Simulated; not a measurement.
# IBi2TmO4, PBE +U: a self-consistent calculation at fixed positions

Program: an electronic-structure code (development build), plane waves with its own PAW datasets. The cell is a known structure type with other elements put in, at an estimated volume. It was generated, and needn't be a real material.

## Input

Lengths are in Å, energies in eV and positions fractional. Keys for the starting density, mixing and convergence are left out.

```yaml
crystal:
  lattice:
    - [3.92450032, 0.0, 0.0]
    - [0.0, 3.92450032, 0.0]
    - [0.0, 0.0, 9.62522046]
  atoms:
    - { symbol: I, position: [0.0, 0.0, 0.5] }
    - { symbol: Bi, position: [0.5, 0.5, 0.7416] }
    - { symbol: Bi, position: [0.5, 0.5, 0.2584] }
    - { symbol: Tm, position: [0.0, 0.0, 0.0], spin: 2.0 }
    - { symbol: O, position: [0.5, 0.0, 0.858] }
    - { symbol: O, position: [0.0, 0.5, 0.858] }
    - { symbol: O, position: [0.5, 0.0, 0.142] }
    - { symbol: O, position: [0.0, 0.5, 0.142] }
kpoints:
  mp_grid: { grid: [5, 5, 2], shift: [0.5, 0.5, 0.5] }
magnetization:
  spin_polarized: true
scf:
  occupations: { method: fermi_dirac }
hamiltonian:
  pseudopotentials: { kind: paw }
  xc: pbe
  hubbard:
    projectors: all-electron-ortho-atomic
    sites:
      - { species: Tm, l: f, u_eff: 5.41 }
      - { species: O, l: p, u_eff: 4.39 }
basis:
  ecutwfc: 420
```

## Result

- Free energy: -47484.1956 eV per cell, -5935.5244 eV per atom (its zero depends on the PAW datasets)
- Energy extrapolated to zero smearing: -47484.1956 eV per cell
- Valence electrons: 94
- k-points at the start of the run: 25 (the crystal's symmetry wasn't imposed)
- Spin: collinear
- Total spin moment of the cell: about 2.0 μB

Electrons near each atom are the smooth valence density's integral over a sphere (radii in Å: I 1.40, Bi 1.40, Tm 1.40, O 0.95). The spheres may overlap, only waves up to 11 Å⁻¹ are summed, and the values aren't ionic charges. The spin moments are the program's own, from other spheres that don't overlap.

| Atom | Electrons | Spin moment, μB |
|---|---|---|
| I 1 | 15.13 | 0.00 |
| Bi 2 | 12.67 | 0.00 |
| Bi 3 | 12.67 | 0.00 |
| Tm 4 | 20.61 | 1.97 |
| O 5 | 5.73 | 0.01 |
| O 6 | 5.73 | 0.01 |
| O 7 | 5.73 | 0.01 |
| O 8 | 5.73 | 0.01 |

Long-wave Fourier components of the smooth valence density, as its integral over the cell times exp(-iG·r), in electrons:

| h k l | d, Å | Re | Im |
|---|---|---|---|
| 0 0 1 | 9.625 | 19.1 | 0.00 |
| 0 0 2 | 4.813 | 5.92 | 0.00 |
| 0 1 0 | 3.925 | 10.4 | 0.00 |
| 1 0 0 | 3.925 | 10.5 | 0.00 |
| 0 1 1 | 3.634 | 6.55 | 0.00 |
| 0 1 -1 | 3.634 | 6.56 | 0.00 |
| 1 0 1 | 3.634 | 6.56 | 0.00 |
| 1 0 -1 | 3.634 | 6.56 | 0.00 |
| 0 0 3 | 3.208 | -8.90 | 0.00 |
| 0 1 2 | 3.041 | 41.7 | 0.00 |
| 0 1 -2 | 3.041 | 41.7 | 0.00 |
| 1 0 2 | 3.041 | 41.7 | 0.00 |
| 1 0 -2 | 3.041 | 41.7 | 0.00 |
| 1 1 0 | 2.775 | 21.2 | 0.00 |

This state isn't known to be the ground state. An open f shell has many self-consistent states, and a run often ends in a higher one.
